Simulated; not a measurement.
# F6InNb, PBE: a self-consistent calculation at fixed positions

Program: an electronic-structure code (development build), plane waves with its own PAW datasets. The cell is a known structure type with other elements put in, at an estimated volume. It was generated, and needn't be a real material.

## Input

Lengths are in Å, energies in eV and positions fractional. Keys for the starting density, mixing and convergence are left out.

```yaml
crystal:
  lattice:
    - [5.624681, 0.0, 0.0]
    - [-2.81234, 4.871122, 0.0]
    - [-2.81234, 1.623707, 4.867719]
  atoms:
    - { symbol: F, position: [0.3454, 0.2543, 0.2598] }
    - { symbol: F, position: [0.7457, 0.8313, 0.2598] }
    - { symbol: F, position: [0.1687, 0.6546, 0.2598] }
    - { symbol: F, position: [0.6546, 0.7457, 0.7402] }
    - { symbol: F, position: [0.2543, 0.1687, 0.7402] }
    - { symbol: F, position: [0.8313, 0.3454, 0.7402] }
    - { symbol: In, position: [0.0, 0.0, 0.0] }
    - { symbol: Nb, position: [0.5, 0.5, 0.5] }
kpoints:
  mp_grid: { grid: [4, 4, 4], shift: [0.0, 0.0, 0.5] }
magnetization:
  spin_polarized: false
scf:
  occupations: { method: gaussian, width: 0.0181 }
  lower_state_search: "off"
hamiltonian:
  pseudopotentials: { kind: paw }
  xc: pbe
basis:
  ecutwfc: 420
```

## Result

- Free energy: -15003.7256 eV per cell, -1875.4657 eV per atom (its zero depends on the PAW datasets)
- Energy extrapolated to zero smearing: -15003.7247 eV per cell
- Valence electrons: 68
- k-points at the start of the run: 12
- Spin: not polarised

Electrons near each atom are the smooth valence density's integral over a sphere (radii in Å: F 0.96, In 1.40, Nb 1.40). The spheres may overlap, only waves up to 11 Å⁻¹ are summed, and the values aren't ionic charges.

| Atom | Electrons |
|---|---|
| F 1 | 6.73 |
| F 2 | 6.73 |
| F 3 | 6.73 |
| F 4 | 6.73 |
| F 5 | 6.73 |
| F 6 | 6.73 |
| In 7 | 11.54 |
| Nb 8 | 11.55 |

Long-wave Fourier components of the smooth valence density, as its integral over the cell times exp(-iG·r), in electrons:

| h k l | d, Å | Re | Im |
|---|---|---|---|
| 0 0 1 | 4.868 | -1.90 | 0.00 |
| 0 1 0 | 4.621 | -0.75 | 0.00 |
| 1 0 0 | 4.621 | -0.75 | 0.00 |
| 1 -1 -1 | 4.621 | -0.75 | 0.00 |
| 0 1 1 | 4.052 | 26.3 | 0.00 |
| 1 0 -1 | 4.052 | 26.3 | 0.00 |
| 1 -1 0 | 4.052 | 26.3 | 0.00 |
| 0 1 -1 | 2.921 | 6.41 | 0.00 |
| 1 -1 -2 | 2.921 | 6.41 | 0.00 |
| 1 0 1 | 2.921 | 6.41 | 0.00 |
| 1 1 0 | 2.812 | 0.12 | 0.00 |
| 1 -2 -1 | 2.812 | 0.12 | 0.00 |
| 2 -1 -1 | 2.812 | 0.12 | 0.00 |
| 0 1 2 | 2.505 | 1.10 | 0.00 |

This state isn't known to be the ground state.
